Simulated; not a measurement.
# F8Mo2Sr2, a composed functional: a self-consistent calculation at fixed positions

Program: an electronic-structure code (development build), plane waves with its own PAW datasets. The cell is a known structure type with other elements put in, at an estimated volume. It was generated, and needn't be a real material.

## Input

Lengths are in Å, energies in eV and positions fractional. Keys for the starting density, mixing and convergence are left out.

```yaml
crystal:
  lattice:
    - [0.0, 5.437818, 0.0]
    - [5.437818, 0.0, 0.0]
    - [2.718909, 2.718909, -5.817607]
  atoms:
    - { symbol: F, position: [0.227, 0.322, 0.836] }
    - { symbol: F, position: [0.072, 0.187, 0.336] }
    - { symbol: F, position: [0.937, 0.842, 0.836] }
    - { symbol: F, position: [0.592, 0.477, 0.336] }
    - { symbol: F, position: [0.523, 0.928, 0.664] }
    - { symbol: F, position: [0.678, 0.063, 0.164] }
    - { symbol: F, position: [0.813, 0.408, 0.664] }
    - { symbol: F, position: [0.158, 0.773, 0.164] }
    - { symbol: Mo, position: [0.0, 0.0, 0.0] }
    - { symbol: Mo, position: [0.75, 0.25, 0.5] }
    - { symbol: Sr, position: [0.5, 0.5, 0.0] }
    - { symbol: Sr, position: [0.25, 0.75, 0.5] }
kpoints:
  mp_grid: { grid: [4, 4, 3], shift: [0.5, 0.5, 0.5] }
magnetization:
  spin_polarized: false
scf:
  occupations: { method: fermi_dirac }
  lower_state_search: "off"
hamiltonian:
  pseudopotentials: { kind: paw }
  xc:
    exchange: { pbe: { weight: 1.0, kappa: 0.963, mu: 0.2239 } }
    correlation: { pbe: { weight: 1.0, beta: 0.0666 } }
basis:
  ecutwfc: 420
```

## Result

- Free energy: -23494.0588 eV per cell, -1957.8382 eV per atom (its zero depends on the PAW datasets)
- Energy extrapolated to zero smearing: -23493.9583 eV per cell
- Valence electrons: 104
- k-points at the start of the run: 24
- Spin: not polarised

Electrons near each atom are the smooth valence density's integral over a sphere (radii in Å: F 0.96, Mo 1.40, Sr 1.40). The spheres may overlap, only waves up to 11 Å⁻¹ are summed, and the values aren't ionic charges.

| Atom | Electrons |
|---|---|
| F 1 | 6.85 |
| F 2 | 6.86 |
| F 3 | 6.85 |
| F 4 | 6.86 |
| F 5 | 6.85 |
| F 6 | 6.86 |
| F 7 | 6.85 |
| F 8 | 6.86 |
| Mo 9 | 14.43 |
| Mo 10 | 14.43 |
| Sr 11 | 8.05 |
| Sr 12 | 8.05 |

Long-wave Fourier components of the smooth valence density, as its integral over the cell times exp(-iG·r), in electrons:

| h k l | d, Å | Re | Im |
|---|---|---|---|
| 0 1 0 | 4.926 | 7.98 | -7.98 |
| 0 1 1 | 4.926 | 7.98 | 7.98 |
| 1 0 0 | 4.926 | 7.98 | 7.98 |
| 1 0 1 | 4.926 | 7.98 | -7.98 |
| 1 1 0 | 3.208 | 27.5 | 0.00 |
| 1 1 2 | 3.208 | 27.5 | 0.00 |
| 1 -1 1 | 3.208 | 27.5 | 0.00 |
| 1 -1 -1 | 3.208 | 27.5 | 0.00 |
| 0 1 2 | 3.158 | 9.58 | -9.58 |
| 0 1 -1 | 3.158 | 9.58 | 9.58 |
| 1 0 2 | 3.158 | 9.58 | 9.58 |
| 1 0 -1 | 3.158 | 9.58 | -9.58 |
| 0 0 2 | 2.909 | 3.74 | 0.00 |
| 0 2 1 | 2.719 | -3.12 | 0.00 |

This state isn't known to be the ground state.
